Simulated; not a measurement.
# V2Ru2O6, r2SCAN: a self-consistent calculation at fixed positions

Program: an electronic-structure code (development build), plane waves with its own PAW datasets. The cell is a known structure type with other elements put in, at an estimated volume. It was generated, and needn't be a real material.

## Input

Lengths are in Å, energies in eV and positions fractional. Keys for the starting density, mixing and convergence are left out.

```yaml
crystal:
  lattice:
    - [3.38414294, 0.0, 3.38414294]
    - [0.0, 3.38414294, 0.0]
    - [3.38414294, 0.0, -3.38414294]
  atoms:
    - { symbol: V, position: [0.0, 0.0, 0.0] }
    - { symbol: V, position: [0.5, 0.0, 0.5] }
    - { symbol: Ru, position: [0.0, 0.5, 0.5] }
    - { symbol: Ru, position: [0.5, 0.5, 0.0] }
    - { symbol: O, position: [0.25, 0.0, 0.25] }
    - { symbol: O, position: [0.75, 0.0, 0.75] }
    - { symbol: O, position: [0.0, 0.5, 0.0] }
    - { symbol: O, position: [0.5, 0.5, 0.5] }
    - { symbol: O, position: [0.25, 0.0, 0.75] }
    - { symbol: O, position: [0.75, 0.0, 0.25] }
kpoints:
  mp_grid: { grid: [4, 5, 4], shift: [0.5, 0.5, 0.5] }
magnetization:
  spin_polarized: true
scf:
  occupations: { method: fermi_dirac }
hamiltonian:
  pseudopotentials: { kind: paw }
  xc: r2scan
basis:
  ecutwfc: 500
```

## Result

- Free energy: -21015.4287 eV per cell, -2101.5429 eV per atom (its zero depends on the PAW datasets)
- Energy extrapolated to zero smearing: -21015.3414 eV per cell
- Valence electrons: 94
- k-points at the start of the run: 40 (the crystal's symmetry wasn't imposed)
- Spin: collinear
- Total spin moment of the cell: about 0.0 μB

Electrons near each atom are the smooth valence density's integral over a sphere (radii in Å: V 1.40, Ru 1.40, O 0.95). The spheres may overlap, only waves up to 11 Å⁻¹ are summed, and the values aren't ionic charges. The spin moments are the program's own, from other spheres that don't overlap.

| Atom | Electrons | Spin moment, μB |
|---|---|---|
| V 1 | 17.34 | 0.00 |
| V 2 | 17.34 | 0.00 |
| Ru 3 | 14.90 | -2.60 |
| Ru 4 | 14.90 | 2.61 |
| O 5 | 6.09 | 0.00 |
| O 6 | 6.09 | 0.00 |
| O 7 | 6.10 | 0.00 |
| O 8 | 6.10 | 0.00 |
| O 9 | 6.09 | 0.00 |
| O 10 | 6.09 | 0.00 |

Long-wave Fourier components of the smooth valence density, as its integral over the cell times exp(-iG·r), in electrons:

| h k l | d, Å | Re | Im |
|---|---|---|---|
| 0 1 0 | 3.384 | 6.27 | 0.00 |
| 1 0 1 | 3.384 | 6.27 | 0.00 |
| 1 0 -1 | 3.384 | 6.27 | 0.00 |
| 0 0 2 | 2.393 | 21.5 | 0.00 |
| 1 1 1 | 2.393 | 21.5 | 0.00 |
| 1 1 -1 | 2.393 | 21.5 | 0.00 |
| 1 -1 1 | 2.393 | 21.5 | 0.00 |
| 1 -1 -1 | 2.393 | 21.5 | 0.00 |
| 2 0 0 | 2.393 | 21.5 | 0.00 |
| 0 1 2 | 1.954 | -18.3 | 0.00 |
| 0 1 -2 | 1.954 | -18.3 | 0.00 |
| 2 1 0 | 1.954 | -18.3 | 0.00 |
| 2 -1 0 | 1.954 | -18.3 | 0.00 |
| 0 2 0 | 1.692 | 32.2 | 0.00 |

This state isn't known to be the ground state.
